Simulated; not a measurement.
# HfF4, PBE: a self-consistent calculation at fixed positions

Program: an electronic-structure code (development build), plane waves with its own PAW datasets. The system is an isolated atom, molecule or cluster in a periodic box.

## Input

Lengths are in Å, energies in eV and positions fractional. Keys for the starting density, mixing and convergence are left out.

```yaml
crystal:
  lattice:
    - [14.682437, 0.0, 0.0]
    - [0.0, 14.347428, 0.0]
    - [0.0, 0.0, 14.4661]
  atoms:
    - { symbol: Hf, position: [0.497529527, 0.504291188, 0.517523657] }
    - { symbol: F, position: [0.46597572, 0.453252569, 0.37953839] }
    - { symbol: F, position: [0.626053877, 0.61732232, 0.50891179] }
    - { symbol: F, position: [0.551989909, 0.38267768, 0.62046161] }
    - { symbol: F, position: [0.373946123, 0.596412584, 0.581440231] }
kpoints:
  mp_grid: { grid: [1, 1, 1], shift: [0.0, 0.0, 0.0] }
magnetization:
  spin_polarized: false
scf:
  occupations: { method: fermi_dirac }
  lower_state_search: "off"
hamiltonian:
  pseudopotentials: { kind: paw }
  xc: pbe
basis:
  ecutwfc: 420
```

## Result

- Free energy: -18954.1040 eV per cell, -3790.8208 eV per atom (its zero depends on the PAW datasets)
- Energy extrapolated to zero smearing: -18954.1040 eV per cell
- Valence electrons: 54
- k-points at the start of the run: 1
- Spin: not polarised

Electrons near each atom are the smooth valence density's integral over a sphere (radii in Å: Hf 1.40, F 0.96). The spheres may overlap, only waves up to 11 Å⁻¹ are summed, and the values aren't ionic charges.

| Atom | Electrons |
|---|---|
| Hf 1 | 23.21 |
| F 2 | 6.58 |
| F 3 | 6.52 |
| F 4 | 6.53 |
| F 5 | 6.53 |

Long-wave Fourier components of the smooth valence density, as its integral over the cell times exp(-iG·r), in electrons:

| h k l | d, Å | Re | Im |
|---|---|---|---|
| 1 0 0 | 14.682 | -48.3 | 0.44 |
| 0 0 1 | 14.466 | -48.1 | 6.66 |
| 0 1 0 | 14.347 | -47.7 | 2.72 |
| 1 0 1 | 10.305 | 42.6 | -6.11 |
| 1 0 -1 | 10.305 | 43.4 | 4.37 |
| 1 1 0 | 10.262 | 43.8 | 0.19 |
| 1 -1 0 | 10.262 | 42.6 | 0.84 |
| 0 1 1 | 10.187 | 42.3 | -8.77 |
| 0 1 -1 | 10.187 | 43.2 | 0.74 |
| 1 1 1 | 8.370 | -38.5 | 7.89 |
| 1 1 -1 | 8.370 | -38.9 | -4.55 |
| 1 -1 1 | 8.370 | -38.4 | -0.67 |
| 1 -1 -1 | 8.370 | -39.2 | -2.87 |
| 2 0 0 | 7.341 | 34.6 | -0.68 |

This state isn't known to be the ground state.
